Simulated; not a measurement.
# P2Sr3H8, r2SCAN: a self-consistent calculation at fixed positions

Program: an electronic-structure code (development build), plane waves with its own PAW datasets. The cell is a known structure type with other elements put in, then strained and with its atoms displaced. It was generated, and needn't be a real material.

## Input

Lengths are in Å, energies in eV and positions fractional. Keys for the starting density, mixing and convergence are left out.

```yaml
crystal:
  lattice:
    - [5.492592, 0.090788, -0.008185]
    - [-2.667671, 4.628411, 0.045008]
    - [-2.730312, 1.571557, 6.8083]
  atoms:
    - { symbol: P, position: [0.404327, 0.594682, 0.224038] }
    - { symbol: P, position: [0.598091, 0.410577, 0.776736] }
    - { symbol: Sr, position: [0.997873, 0.997503, 0.001534] }
    - { symbol: Sr, position: [0.207002, 0.795712, 0.620319] }
    - { symbol: Sr, position: [0.790289, 0.210447, 0.37325] }
    - { symbol: H, position: [0.331913, 0.668269, 0.007667] }
    - { symbol: H, position: [0.669289, 0.335247, 0.00017] }
    - { symbol: H, position: [0.280584, 0.721563, 0.29235] }
    - { symbol: H, position: [0.282079, 0.262496, 0.294402] }
    - { symbol: H, position: [0.728075, 0.711548, 0.298165] }
    - { symbol: H, position: [0.716065, 0.285491, 0.702293] }
    - { symbol: H, position: [0.268181, 0.279213, 0.704007] }
    - { symbol: H, position: [0.713687, 0.733614, 0.700213] }
kpoints:
  mp_grid: { grid: [4, 4, 3], shift: [0.0, 0.5, 0.0] }
magnetization:
  spin_polarized: false
scf:
  occupations: { method: fermi_dirac }
  lower_state_search: "off"
hamiltonian:
  pseudopotentials: { kind: paw }
  xc: r2scan
basis:
  ecutwfc: 500
```

## Result

- Free energy: -12306.8096 eV per cell, -946.6777 eV per atom (its zero depends on the PAW datasets)
- Energy extrapolated to zero smearing: -12306.7315 eV per cell
- Valence electrons: 48
- k-points at the start of the run: 24
- Spin: not polarised

Electrons near each atom are the smooth valence density's integral over a sphere (radii in Å: P 1.39, Sr 1.40, H 0.66). The spheres may overlap, only waves up to 11 Å⁻¹ are summed, and the values aren't ionic charges.

| Atom | Electrons |
|---|---|
| P 1 | 5.21 |
| P 2 | 5.18 |
| Sr 3 | 8.05 |
| Sr 4 | 8.10 |
| Sr 5 | 8.11 |
| H 6 | 0.71 |
| H 7 | 0.69 |
| H 8 | 0.72 |
| H 9 | 0.70 |
| H 10 | 0.69 |
| H 11 | 0.72 |
| H 12 | 0.68 |
| H 13 | 0.71 |

Long-wave Fourier components of the smooth valence density, as its integral over the cell times exp(-iG·r), in electrons:

| h k l | d, Å | Re | Im |
|---|---|---|---|
| 0 0 1 | 6.790 | -1.95 | -0.39 |
| 1 0 0 | 4.682 | 3.46 | 0.17 |
| 1 -1 -1 | 4.560 | 3.21 | -0.03 |
| 0 1 0 | 4.536 | 3.40 | 0.11 |
| 1 0 -1 | 4.335 | -1.20 | 0.21 |
| 0 1 1 | 4.274 | -1.40 | -0.01 |
| 1 -1 0 | 4.223 | -1.57 | -0.41 |
| 1 0 1 | 3.505 | 5.54 | 0.18 |
| 1 -1 -2 | 3.460 | 5.50 | -0.02 |
| 0 1 -1 | 3.413 | 5.39 | -0.02 |
| 0 0 2 | 3.395 | -1.05 | -0.23 |
| 1 0 -2 | 3.098 | 16.7 | -0.12 |
| 0 1 2 | 3.097 | 16.6 | 0.15 |
| 1 -1 1 | 3.051 | 16.1 | 0.47 |

This state isn't known to be the ground state.
